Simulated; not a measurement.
# Sb4Si6Ag2, r2SCAN: a self-consistent calculation at fixed positions

Program: an electronic-structure code (development build), plane waves with its own PAW datasets. The cell is a known structure type with other elements put in, at an estimated volume. It was generated, and needn't be a real material.

## Input

Lengths are in Å, energies in eV and positions fractional. Keys for the starting density, mixing and convergence are left out.

```yaml
crystal:
  lattice:
    - [-4.191838, 7.25493, 0.0]
    - [4.191838, 0.0, 4.358705]
    - [4.191838, 7.25493, 0.0]
  atoms:
    - { symbol: Sb, position: [0.24885, 0.4977, 0.75115] }
    - { symbol: Sb, position: [0.75115, 0.5023, 0.24885] }
    - { symbol: Sb, position: [0.25, 0.5, 0.25] }
    - { symbol: Sb, position: [0.75, 0.5, 0.75] }
    - { symbol: Si, position: [0.83667, 0.0, 0.32473] }
    - { symbol: Si, position: [0.16333, 0.0, 0.67527] }
    - { symbol: Si, position: [0.67527, 0.0, 0.16333] }
    - { symbol: Si, position: [0.32473, 0.0, 0.83667] }
    - { symbol: Si, position: [0.1618, 0.0, 0.1618] }
    - { symbol: Si, position: [0.8382, 0.0, 0.8382] }
    - { symbol: Ag, position: [0.66668, 0.0, 0.66668] }
    - { symbol: Ag, position: [0.33332, 0.0, 0.33332] }
kpoints:
  mp_grid: { grid: [3, 4, 3], shift: [0.0, 0.0, 0.0] }
magnetization:
  spin_polarized: false
scf:
  occupations: { method: fermi_dirac }
  lower_state_search: "off"
hamiltonian:
  pseudopotentials: { kind: paw }
  xc: r2scan
basis:
  ecutwfc: 500
```

## Result

- Free energy: -45031.9109 eV per cell, -3752.6592 eV per atom (its zero depends on the PAW datasets)
- Energy extrapolated to zero smearing: -45031.7967 eV per cell
- Valence electrons: 122
- k-points at the start of the run: 14
- Spin: not polarised

Electrons near each atom are the smooth valence density's integral over a sphere (radii in Å: Sb 1.40, Si 1.40, Ag 1.40). The spheres may overlap, only waves up to 11 Å⁻¹ are summed, and the values aren't ionic charges.

| Atom | Electrons |
|---|---|
| Sb 1 | 12.91 |
| Sb 2 | 12.91 |
| Sb 3 | 12.88 |
| Sb 4 | 12.88 |
| Si 5 | 3.32 |
| Si 6 | 3.32 |
| Si 7 | 3.32 |
| Si 8 | 3.32 |
| Si 9 | 3.30 |
| Si 10 | 3.30 |
| Ag 11 | 18.22 |
| Ag 12 | 18.22 |

Long-wave Fourier components of the smooth valence density, as its integral over the cell times exp(-iG·r), in electrons:

| h k l | d, Å | Re | Im |
|---|---|---|---|
| 1 0 1 | 7.255 | -13.6 | 0.00 |
| 0 0 1 | 5.578 | -13.2 | 0.00 |
| 0 1 1 | 5.578 | -13.2 | 0.00 |
| 1 0 0 | 5.578 | -13.2 | 0.00 |
| 1 -1 0 | 5.578 | -13.2 | 0.00 |
| 0 1 0 | 4.359 | -1.32 | 0.00 |
| 1 -1 -1 | 4.192 | 26.3 | 0.00 |
| 1 0 2 | 3.776 | 25.7 | 0.00 |
| 2 -1 1 | 3.776 | 25.7 | 0.00 |
| 1 1 2 | 3.776 | 25.7 | 0.00 |
| 2 0 1 | 3.776 | 25.7 | 0.00 |
| 1 -1 1 | 3.736 | -12.3 | 0.00 |
| 1 1 1 | 3.736 | -12.3 | 0.00 |
| 0 1 2 | 3.630 | 21.5 | 0.00 |

This state isn't known to be the ground state.
